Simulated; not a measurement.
# BaB2O5Cu, a composed functional: a self-consistent calculation at fixed positions

Program: an electronic-structure code (development build), plane waves with its own PAW datasets. The cell is strained, with displaced atoms. It was generated, and needn't be a real material.

## Input

Lengths are in Å, energies in eV and positions fractional. Keys for the starting density, mixing and convergence are left out.

```yaml
crystal:
  lattice:
    - [3.222614, 4.64822, 0.149845]
    - [3.22949, -4.653085, 0.096212]
    - [0.27277, -0.023423, -3.913151]
  atoms:
    - { symbol: Ba, position: [0.001411, 0.001162, 0.004335] }
    - { symbol: B, position: [0.491932, 0.872347, 0.58597] }
    - { symbol: B, position: [0.143971, 0.525804, 0.384467] }
    - { symbol: O, position: [0.248587, 0.73398, 0.499797] }
    - { symbol: O, position: [0.521793, 0.070233, 0.744922] }
    - { symbol: O, position: [0.927429, 0.447212, 0.24898] }
    - { symbol: O, position: [0.690436, 0.771708, 0.571465] }
    - { symbol: O, position: [0.209865, 0.309509, 0.481814] }
    - { symbol: Cu, position: [0.570935, 0.378885, 0.480301] }
kpoints:
  mp_grid: { grid: [4, 4, 5], shift: [0.0, 0.5, 0.5] }
magnetization:
  spin_polarized: false
scf:
  occupations: { method: fermi_dirac }
  lower_state_search: "off"
hamiltonian:
  pseudopotentials: { kind: paw }
  xc: { exchange: r2scan, correlation: pbe }
basis:
  ecutwfc: 500
```

## Result

- Free energy: -15757.0546 eV per cell, -1750.7838 eV per atom (its zero depends on the PAW datasets)
- Energy extrapolated to zero smearing: -15756.9914 eV per cell
- Valence electrons: 65
- k-points at the start of the run: 40
- Spin: not polarised

Electrons near each atom are the smooth valence density's integral over a sphere (radii in Å: Ba 1.40, B 1.15, O 0.95, Cu 1.40). The spheres may overlap, only waves up to 11 Å⁻¹ are summed, and the values aren't ionic charges.

| Atom | Electrons |
|---|---|
| Ba 1 | 7.39 |
| B 2 | 5.73 |
| B 3 | 6.38 |
| O 4 | 6.26 |
| O 5 | 6.01 |
| O 6 | 5.97 |
| O 7 | 5.85 |
| O 8 | 5.87 |
| Cu 9 | 18.61 |

Long-wave Fourier components of the smooth valence density, as the integral over the cell of the density times exp(-iG·r), in electrons:

| h k l | d, Å | Re | Im |
|---|---|---|---|
| 0 1 0 | 5.304 | -8.36 | -8.42 |
| 1 0 0 | 5.300 | -10.5 | 3.11 |
| 1 -1 0 | 4.650 | 2.40 | -8.99 |
| 0 0 1 | 3.921 | -28.5 | -0.67 |
| 1 1 0 | 3.227 | 4.56 | 3.93 |
| 0 1 1 | 3.203 | 12.5 | 16.5 |
| 1 0 1 | 3.181 | 17.3 | -9.77 |
| 1 0 -1 | 3.123 | 18.7 | 9.18 |
| 0 1 -1 | 3.105 | 19.4 | -6.96 |
| 1 -1 -1 | 3.015 | -1.49 | 6.18 |
| 1 -1 1 | 2.980 | -4.44 | 7.91 |
| 1 -2 0 | 2.796 | 10.1 | 12.7 |
| 2 -1 0 | 2.794 | 5.88 | 16.9 |
| 0 2 0 | 2.652 | -1.06 | 16.7 |

This state isn't known to be the ground state.
